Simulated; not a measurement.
# Mn12Na, a composed functional: a self-consistent calculation at fixed positions

Program: an electronic-structure code (development build), plane waves with its own PAW datasets. The cell is a known structure type with other elements put in, at an estimated volume. It was generated, and needn't be a real material.

## Input

Lengths are in Å, energies in eV and positions fractional. Keys for the starting density, mixing and convergence are left out.

```yaml
crystal:
  lattice:
    - [0.0, 0.0, 4.765415]
    - [4.292895, -4.292895, 2.382708]
    - [4.292895, 4.292895, -2.382708]
  atoms:
    - { symbol: Mn, position: [0.0, 0.36, 0.36] }
    - { symbol: Mn, position: [0.36, 0.64, 0.36] }
    - { symbol: Mn, position: [0.0, 0.64, 0.64] }
    - { symbol: Mn, position: [0.64, 0.36, 0.64] }
    - { symbol: Mn, position: [0.5, 0.0, 0.5] }
    - { symbol: Mn, position: [0.5, 0.5, 0.0] }
    - { symbol: Mn, position: [0.0, 0.0, 0.5] }
    - { symbol: Mn, position: [0.0, 0.5, 0.0] }
    - { symbol: Mn, position: [0.5, 0.78, 0.78] }
    - { symbol: Mn, position: [0.28, 0.22, 0.78] }
    - { symbol: Mn, position: [0.5, 0.22, 0.22] }
    - { symbol: Mn, position: [0.72, 0.78, 0.22] }
    - { symbol: Na, position: [0.0, 0.0, 0.0] }
kpoints:
  mp_grid: { grid: [4, 3, 3], shift: [0.5, 0.5, 0.5] }
magnetization:
  spin_polarized: false
scf:
  occupations: { method: fermi_dirac, width: 0.0178 }
  lower_state_search: "off"
hamiltonian:
  pseudopotentials: { kind: paw }
  xc: { exchange: pbe, correlation: pbe }
basis:
  ecutwfc: 420
```

## Result

- Free energy: -48267.2413 eV per cell, -3712.8647 eV per atom (its zero depends on the PAW datasets)
- Energy extrapolated to zero smearing: -48267.2295 eV per cell
- Valence electrons: 189
- k-points at the start of the run: 12
- Spin: not polarised

Electrons near each atom are the smooth valence density's integral over a sphere (radii in Å: Mn 1.40, Na 1.40). The spheres may overlap, only waves up to 11 Å⁻¹ are summed, and the values aren't ionic charges.

| Atom | Electrons |
|---|---|
| Mn 1 | 14.60 |
| Mn 2 | 14.60 |
| Mn 3 | 14.60 |
| Mn 4 | 14.60 |
| Mn 5 | 14.95 |
| Mn 6 | 14.95 |
| Mn 7 | 14.95 |
| Mn 8 | 14.95 |
| Mn 9 | 14.71 |
| Mn 10 | 14.71 |
| Mn 11 | 14.71 |
| Mn 12 | 14.71 |
| Na 13 | 8.49 |

Long-wave Fourier components of the smooth valence density, as its integral over the cell times exp(-iG·r), in electrons:

| h k l | d, Å | Re | Im |
|---|---|---|---|
| 0 0 1 | 6.071 | -16.2 | 0.00 |
| 0 1 0 | 6.071 | -16.2 | 0.00 |
| 0 1 1 | 4.293 | -20.0 | 0.00 |
| 0 1 -1 | 4.293 | -20.0 | 0.00 |
| 1 0 0 | 4.167 | -12.6 | 0.00 |
| 1 0 -1 | 4.167 | -12.6 | 0.00 |
| 1 1 0 | 4.167 | -12.6 | 0.00 |
| 1 1 -1 | 4.167 | -12.6 | 0.00 |
| 0 0 2 | 3.035 | 1.88 | 0.00 |
| 0 2 0 | 3.035 | 1.88 | 0.00 |
| 1 0 1 | 2.990 | 5.03 | 0.00 |
| 1 1 1 | 2.990 | 5.04 | 0.00 |
| 1 2 0 | 2.990 | 5.04 | 0.00 |
| 1 -1 0 | 2.990 | 5.03 | 0.00 |

This state isn't known to be the ground state.
